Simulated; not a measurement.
# HfGeSe4Li2, PBE: a self-consistent calculation at fixed positions

Program: an electronic-structure code (development build), plane waves with its own PAW datasets. The cell is a known structure type with other elements put in, at an estimated volume, with no exact symmetry. It was generated, and needn't be a real material.

## Input

Lengths are in Å, energies in eV and positions fractional. Keys for the starting density, mixing and convergence are left out.

```yaml
crystal:
  lattice:
    - [-3.31738627, 3.30632755, 3.90403307]
    - [3.27185065, -3.29246036, 3.85351643]
    - [3.33741578, 3.31248887, -3.89223988]
  atoms:
    - { symbol: Hf, position: [0.985523, 0.956491, 0.97873] }
    - { symbol: Ge, position: [0.495258, 0.431921, 0.989426] }
    - { symbol: Se, position: [0.413846, 0.487412, 0.610508] }
    - { symbol: Se, position: [0.506028, 0.087766, 0.026759] }
    - { symbol: Se, position: [0.886659, 0.899779, 0.406379] }
    - { symbol: Se, position: [0.150348, 0.560879, 0.007032] }
    - { symbol: Li, position: [0.735059, 0.24957, 0.500743] }
    - { symbol: Li, position: [0.27095, 0.739046, 0.476647] }
kpoints:
  mp_grid: { grid: [4, 4, 4], shift: [0.5, 0.0, 0.0] }
magnetization:
  spin_polarized: false
scf:
  occupations: { method: fermi_dirac, width: 0.0965 }
hamiltonian:
  pseudopotentials: { kind: paw }
  xc: pbe
basis:
  ecutwfc: 420
```

## Result

- Free energy: -42304.9126 eV per cell, -5288.1141 eV per atom (its zero depends on the PAW datasets)
- Energy extrapolated to zero smearing: -42304.8321 eV per cell
- Valence electrons: 110
- k-points at the start of the run: 32
- Spin: not polarised

Electrons near each atom are the smooth valence density's integral over a sphere (radii in Å: Hf 1.40, Ge 1.40, Se 1.40, Li 1.40). The spheres may overlap, only waves up to 11 Å⁻¹ are summed, and the values aren't ionic charges.

| Atom | Electrons |
|---|---|
| Hf 1 | 23.59 |
| Ge 2 | 13.25 |
| Se 3 | 15.13 |
| Se 4 | 15.24 |
| Se 5 | 15.03 |
| Se 6 | 15.14 |
| Li 7 | 2.99 |
| Li 8 | 3.20 |

Long-wave Fourier components of the smooth valence density, as its integral over the cell times exp(-iG·r), in electrons:

| h k l | d, Å | Re | Im |
|---|---|---|---|
| 1 0 -1 | 5.060 | -3.35 | -1.89 |
| 1 0 0 | 5.044 | 2.37 | -7.12 |
| 0 1 -1 | 5.026 | 6.18 | 7.35 |
| 0 1 0 | 5.002 | 6.36 | 5.98 |
| 0 0 1 | 4.691 | 33.4 | 1.53 |
| 1 -1 0 | 4.662 | 29.5 | -0.49 |
| 1 1 -1 | 3.879 | -2.26 | 5.32 |
| 1 -1 1 | 3.309 | -9.04 | -6.03 |
| 1 -1 -1 | 3.304 | -3.58 | -17.3 |
| 2 0 -1 | 2.998 | 33.3 | -27.9 |
| 1 1 -2 | 2.998 | 21.9 | 29.1 |
| 1 1 0 | 2.981 | 28.1 | 43.9 |
| 0 2 -1 | 2.966 | 25.1 | -17.1 |
| 1 0 -2 | 2.777 | 15.9 | -27.0 |

This state isn't known to be the ground state.
